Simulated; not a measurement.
# Hf2V4, PBE: a self-consistent calculation at fixed positions

Program: an electronic-structure code (development build), plane waves with its own PAW datasets. The cell is a slab in vacuum. It was generated, and needn't be a real material.

## Input

Lengths are in Å, energies in eV and positions fractional. Keys for the starting density, mixing and convergence are left out.

```yaml
crystal:
  lattice:
    - [5.276885, 0.0, 0.0]
    - [0.185354, 5.180385, 0.0]
    - [0.0, 0.0, 19.65622991]
  atoms:
    - { symbol: Hf, position: [0.066331, 0.063159, 0.43243287] }
    - { symbol: Hf, position: [0.577955, 0.046879, 0.52485619] }
    - { symbol: V, position: [0.835682, 0.618262, 0.48051302] }
    - { symbol: V, position: [0.038586, 0.329099, 0.55566845] }
    - { symbol: V, position: [0.13111, 0.78451, 0.56756713] }
    - { symbol: V, position: [0.341468, 0.579278, 0.47788353] }
kpoints:
  mp_grid: { grid: [4, 4, 1], shift: [0.0, 0.5, 0.0] }
magnetization:
  spin_polarized: false
scf:
  occupations: { method: fermi_dirac }
  lower_state_search: "off"
hamiltonian:
  pseudopotentials: { kind: paw }
  xc: pbe
efield:
  axis: 3
  dipole_correction: true
basis:
  ecutwfc: 420
```

## Result

- Free energy: -43083.8659 eV per cell, -7180.6443 eV per atom (its zero depends on the PAW datasets)
- Energy extrapolated to zero smearing: -43083.6871 eV per cell
- Valence electrons: 104
- k-points at the start of the run: 8
- Spin: not polarised

Electrons near each atom are the smooth valence density's integral over a sphere (radii in Å: Hf 1.40, V 1.40). The spheres may overlap, only waves up to 11 Å⁻¹ are summed, and the values aren't ionic charges.

| Atom | Electrons |
|---|---|
| Hf 1 | 23.85 |
| Hf 2 | 23.88 |
| V 3 | 12.34 |
| V 4 | 12.28 |
| V 5 | 12.27 |
| V 6 | 12.23 |

Long-wave Fourier components of the smooth valence density, as its integral over the cell times exp(-iG·r), in electrons:

| h k l | d, Å | Re | Im |
|---|---|---|---|
| 0 0 1 | 19.656 | -98.1 | -0.24 |
| 0 0 2 | 9.828 | 81.7 | 0.15 |
| 0 0 3 | 6.552 | -59.0 | 0.47 |
| 1 0 0 | 5.274 | 18.4 | -8.96 |
| 0 1 0 | 5.180 | 21.0 | -1.14 |
| 1 0 1 | 5.093 | -16.7 | 2.85 |
| 1 0 -1 | 5.093 | -14.3 | 11.9 |
| 0 1 1 | 5.009 | -20.9 | -2.72 |
| 0 1 -1 | 5.009 | -17.2 | 4.32 |
| 0 0 4 | 4.914 | 34.8 | -1.68 |
| 1 0 2 | 4.647 | 9.89 | 5.26 |
| 1 0 -2 | 4.647 | 5.05 | -11.3 |
| 0 1 2 | 4.583 | 16.7 | 5.76 |
| 0 1 -2 | 4.583 | 11.0 | -5.44 |

This state isn't known to be the ground state.
